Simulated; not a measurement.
# Te2Ho2, PBE: a self-consistent calculation at fixed positions

Program: an electronic-structure code (development build), plane waves with its own PAW datasets. The cell matches entry 1539383 of the Crystallography Open Database, at 0.983 times its volume per atom.

## Input

Lengths are in Å, energies in eV and positions fractional. Keys for the starting density, mixing and convergence are left out.

```yaml
crystal:
  lattice:
    - [3.02760948, 6.05521896, 3.02760948]
    - [3.02760948, 0.0, 3.02760948]
    - [-3.02760948, 0.0, 3.02760948]
  atoms:
    - { symbol: Te, position: [0.0, 0.5, 0.5], spin: 0.0 }
    - { symbol: Te, position: [0.5, 0.5, 0.0], spin: 0.0 }
    - { symbol: Ho, position: [0.0, 0.0, 0.0], spin: 4.0 }
    - { symbol: Ho, position: [0.5, 0.0, 0.5], spin: -4.0 }
kpoints:
  mp_grid: { grid: [3, 5, 4], shift: [0.0, 0.0, 0.5] }
magnetization:
  spin_polarized: true
scf:
  occupations: { method: methfessel_paxton, width: 0.1417 }
hamiltonian:
  pseudopotentials: { kind: paw }
  xc: pbe
basis:
  ecutwfc: 420
```

## Result

- Free energy: -36604.4207 eV per cell, -9151.1052 eV per atom (its zero depends on the PAW datasets)
- Energy extrapolated to zero smearing: -36604.4197 eV per cell
- Valence electrons: 74
- k-points at the start of the run: 30 (the crystal's symmetry wasn't imposed)
- Spin: collinear
- Total spin moment of the cell: about 0.0 μB

Electrons near each atom are the smooth valence density's integral over a sphere (radii in Å: Te 1.40, Ho 1.40). The spheres may overlap, only waves up to 11 Å⁻¹ are summed, and the values aren't ionic charges. The spin moments are the program's own, from other spheres that don't overlap.

| Atom | Electrons | Spin moment, μB |
|---|---|---|
| Te 1 | 14.35 | 0.00 |
| Te 2 | 14.35 | 0.00 |
| Ho 3 | 18.98 | 3.35 |
| Ho 4 | 18.98 | -3.35 |

Long-wave Fourier components of the smooth valence density, as its integral over the cell times exp(-iG·r), in electrons:

| h k l | d, Å | Re | Im |
|---|---|---|---|
| 0 1 0 | 3.496 | 8.48 | 0.00 |
| 1 0 -1 | 3.496 | 8.46 | 0.00 |
| 2 1 0 | 3.496 | 8.48 | 0.00 |
| 1 0 1 | 3.496 | 8.46 | 0.00 |
| 1 1 -1 | 3.028 | 46.3 | 0.00 |
| 1 1 1 | 3.028 | 46.3 | 0.00 |
| 2 0 0 | 3.028 | 46.3 | 0.00 |
| 2 2 0 | 2.141 | 33.4 | 0.00 |
| 3 1 1 | 2.141 | 33.4 | 0.00 |
| 3 1 -1 | 2.141 | 33.4 | 0.00 |
| 0 0 2 | 2.141 | 33.4 | 0.00 |
| 1 -1 -1 | 2.141 | 33.4 | 0.00 |
| 1 -1 1 | 2.141 | 33.4 | 0.00 |
| 3 0 -1 | 1.826 | 6.37 | 0.00 |

This state isn't known to be the ground state. An open f shell has many self-consistent states, and a run often ends in a higher one.
